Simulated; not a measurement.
# Sc4Pd4, PBE with spin-orbit coupling: a self-consistent calculation at fixed positions

Program: an electronic-structure code (development build), plane waves with its own PAW datasets. The cell is a crystal's, with a point defect. It was generated, and needn't be a real material.

## Input

Lengths are in Å, energies in eV and positions fractional. Keys for the starting density, mixing and convergence are left out.

```yaml
crystal:
  lattice:
    - [3.150837, -0.000868, -3.152825]
    - [0.007686, 6.295289, 0.009422]
    - [3.147592, 0.008554, 3.14958]
  atoms:
    - { symbol: Sc, position: [0.982399, 0.231921, 0.505763] }
    - { symbol: Sc, position: [0.998432, 0.703016, 0.483856] }
    - { symbol: Sc, position: [0.493614, 0.268574, 0.967458] }
    - { symbol: Pd, position: [0.520244, 0.728364, 0.000619], spin: 1, spin_axis: [0.70688, 0.00192, 0.70733] }
    - { symbol: Sc, position: [0.025324, 0.998569, 0.9929] }
    - { symbol: Pd, position: [0.016514, 0.500784, 0.992373], spin: 1, spin_axis: [0.70688, 0.00192, 0.70733] }
    - { symbol: Pd, position: [0.520185, 0.025875, 0.495112], spin: 1, spin_axis: [0.70688, 0.00192, 0.70733] }
    - { symbol: Pd, position: [0.534585, 0.499192, 0.463025], spin: 1, spin_axis: [0.70688, 0.00192, 0.70733] }
kpoints:
  mp_grid: { grid: [4, 3, 4], shift: [0.5, 0.5, 0.0] }
magnetization:
  noncollinear: true
  spin_orbit: true
scf:
  occupations: { method: fermi_dirac }
hamiltonian:
  pseudopotentials: { kind: paw_fr }
  xc: pbe
basis:
  ecutwfc: 420
```

## Result

- Free energy: -36445.7508 eV per cell, -4555.7188 eV per atom (its zero depends on the PAW datasets)
- Energy extrapolated to zero smearing: -36445.6442 eV per cell
- Valence electrons: 116
- k-points at the start of the run: 48
- Spin: spinor wavefunctions, with every site's spin moment under 0.01 μB

Electrons near each atom are the smooth valence density's integral over a sphere (radii in Å: Sc 1.40, Pd 1.40). The spheres may overlap, only waves up to 11 Å⁻¹ are summed, and the values aren't ionic charges.

| Atom | Electrons |
|---|---|
| Sc 1 | 10.08 |
| Sc 2 | 9.92 |
| Sc 3 | 9.99 |
| Pd 4 | 17.49 |
| Sc 5 | 9.86 |
| Pd 6 | 17.62 |
| Pd 7 | 17.49 |
| Pd 8 | 17.62 |

Long-wave Fourier components of the smooth valence density, as its integral over the cell times exp(-iG·r), in electrons:

| h k l | d, Å | Re | Im |
|---|---|---|---|
| 0 1 0 | 6.295 | -11.9 | 3.72 |
| 1 0 0 | 4.457 | -12.4 | 4.74 |
| 0 0 1 | 4.453 | 0.28 | -1.64 |
| 0 1 1 | 3.642 | -5.05 | 11.2 |
| 1 -1 0 | 3.639 | -3.69 | 2.57 |
| 1 1 0 | 3.637 | -5.55 | -4.80 |
| 0 1 -1 | 3.629 | -9.92 | 6.28 |
| 1 0 -1 | 3.151 | 9.60 | -8.16 |
| 1 0 1 | 3.149 | 11.2 | -3.70 |
| 0 2 0 | 3.148 | 12.2 | -10.6 |
| 1 -1 -1 | 2.821 | 1.04 | 9.57 |
| 1 1 1 | 2.819 | -4.93 | -7.72 |
| 1 1 -1 | 2.814 | -3.10 | -3.50 |
| 1 -1 1 | 2.814 | 0.72 | 5.43 |

This state isn't known to be the ground state.
